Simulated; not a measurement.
# Si2Lu2Y2, a composed functional: a self-consistent calculation at fixed positions

Program: an electronic-structure code (development build), plane waves with its own PAW datasets. The cell is a known structure type with other elements put in, at an estimated volume. It was generated, and needn't be a real material.

## Input

Lengths are in Å, energies in eV and positions fractional. Keys for the starting density, mixing and convergence are left out.

```yaml
crystal:
  lattice:
    - [2.270655, 3.932888, 0.0]
    - [-2.270655, 3.932888, 0.0]
    - [0.0, 0.0, 7.526218]
  atoms:
    - { symbol: Si, position: [0.3333, 0.3334, 0.825] }
    - { symbol: Si, position: [0.6666, 0.6667, 0.325] }
    - { symbol: Lu, position: [0.3333, 0.3334, 0.25] }
    - { symbol: Lu, position: [0.6666, 0.6667, 0.75] }
    - { symbol: "Y", position: [0.0, 0.0, 0.0341] }
    - { symbol: "Y", position: [0.0, 0.0, 0.5341] }
kpoints:
  mp_grid: { grid: [3, 3, 1], shift: [0, 0, 0] }
magnetization:
  spin_polarized: false
scf:
  occupations: { method: fermi_dirac }
hamiltonian:
  pseudopotentials: { kind: paw }
  xc: { exchange: pbe, correlation: pbe, exx: { coeff: 0.291 } }
basis:
  ecutwfc: 420
```

## Result

The hybrid ran on the mesh above. Its free energy and density were then corrected to a 5×5×3 mesh, by adding the change that a PBE run showed between the two meshes.

- Free energy: -38436.4339 eV per cell, -6406.0723 eV per atom (its zero depends on the PAW datasets)
- Valence electrons: 80
- k-points at the start of the run: 4
- Spin: not polarised

Electrons near each atom are the smooth valence density's integral over a sphere (radii in Å: Si 1.40, Lu 1.40, Y 1.40). The spheres may overlap, only waves up to 11 Å⁻¹ are summed, and the values aren't ionic charges.

| Atom | Electrons |
|---|---|
| Si 1 | 3.48 |
| Si 2 | 3.48 |
| Lu 3 | 23.09 |
| Lu 4 | 23.09 |
| Y 5 | 8.92 |
| Y 6 | 8.92 |

Long-wave Fourier components of the smooth valence density, as its integral over the cell times exp(-iG·r), in electrons:

| h k l | d, Å | Re | Im |
|---|---|---|---|
| 0 1 0 | 3.933 | -7.99 | 0.01 |
| 1 0 0 | 3.933 | -7.99 | -0.01 |
| 1 1 0 | 3.933 | -7.98 | 0.00 |
| 0 0 2 | 3.763 | -28.9 | -2.23 |
| 0 1 1 | 3.486 | -29.7 | -1.24 |
| 0 1 -1 | 3.486 | 29.7 | -1.26 |
| 1 0 1 | 3.486 | -29.7 | -1.26 |
| 1 0 -1 | 3.486 | 29.7 | -1.24 |
| 1 1 1 | 3.486 | 29.7 | 1.25 |
| 1 1 -1 | 3.486 | -29.7 | 1.25 |
| 0 1 2 | 2.719 | 24.9 | -4.41 |
| 0 1 -2 | 2.719 | 24.9 | 4.39 |
| 1 0 2 | 2.719 | 24.9 | -4.39 |
| 1 0 -2 | 2.719 | 24.9 | 4.41 |

This state isn't known to be the ground state.
